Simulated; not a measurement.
# Rh2Ga4La2, PBE0: a self-consistent calculation at fixed positions

Program: an electronic-structure code (development build), plane waves with its own PAW datasets. The cell is a known structure type with other elements put in, at an estimated volume. It was generated, and needn't be a real material.

## Input

Lengths are in Å, energies in eV and positions fractional. Keys for the starting density, mixing and convergence are left out.

```yaml
crystal:
  lattice:
    - [4.34835, 0.0, 0.0]
    - [2.174175, -9.109545, 0.0]
    - [0.0, 0.0, -4.28715]
  atoms:
    - { symbol: Rh, position: [0.416, 0.168, 0.5] }
    - { symbol: Rh, position: [0.584, 0.832, 0.5] }
    - { symbol: Ga, position: [0.0, 0.0, 0.5] }
    - { symbol: La, position: [0.136, 0.728, 0.0] }
    - { symbol: La, position: [0.864, 0.272, 0.0] }
    - { symbol: Ga, position: [0.288, 0.424, 0.5] }
    - { symbol: Ga, position: [0.712, 0.576, 0.5] }
    - { symbol: Ga, position: [0.5, 0.0, 0.0] }
kpoints:
  mp_grid: { grid: [3, 1, 3], shift: [0, 0, 0] }
magnetization:
  spin_polarized: false
scf:
  occupations: { method: fermi_dirac }
hamiltonian:
  pseudopotentials: { kind: paw }
  xc: pbe0
basis:
  ecutwfc: 420
```

## Result

The hybrid ran on the mesh above. Its free energy and density were then corrected to a 4×2×4 mesh, by adding the change that a PBE run showed between the two meshes.

- Free energy: -40455.4410 eV per cell, -5056.9301 eV per atom (its zero depends on the PAW datasets)
- Valence electrons: 108
- k-points at the start of the run: 4
- Spin: not polarised

Electrons near each atom are the smooth valence density's integral over a sphere (radii in Å: Rh 1.40, Ga 1.40, La 1.40). The spheres may overlap, only waves up to 11 Å⁻¹ are summed, and the values aren't ionic charges.

| Atom | Electrons |
|---|---|
| Rh 1 | 16.47 |
| Rh 2 | 16.47 |
| Ga 3 | 12.04 |
| La 4 | 8.14 |
| La 5 | 8.14 |
| Ga 6 | 12.23 |
| Ga 7 | 12.23 |
| Ga 8 | 12.07 |

Long-wave Fourier components of the smooth valence density, as its integral over the cell times exp(-iG·r), in electrons:

| h k l | d, Å | Re | Im |
|---|---|---|---|
| 0 1 0 | 9.110 | 16.0 | 0.00 |
| 0 2 0 | 4.555 | 7.02 | 0.00 |
| 0 0 1 | 4.287 | -35.8 | 0.00 |
| 1 0 0 | 4.230 | -20.0 | 0.00 |
| 1 1 0 | 4.230 | -20.0 | 0.00 |
| 0 1 1 | 3.879 | 4.14 | 0.00 |
| 0 1 -1 | 3.879 | 4.14 | 0.00 |
| 1 2 0 | 3.535 | 4.93 | 0.00 |
| 1 -1 0 | 3.535 | 4.91 | 0.00 |
| 0 2 1 | 3.122 | -7.30 | 0.00 |
| 0 2 -1 | 3.122 | -7.30 | 0.00 |
| 0 3 0 | 3.037 | -2.70 | 0.00 |
| 1 0 1 | 3.011 | 9.96 | 0.00 |
| 1 0 -1 | 3.011 | 9.96 | 0.00 |

This state isn't known to be the ground state.
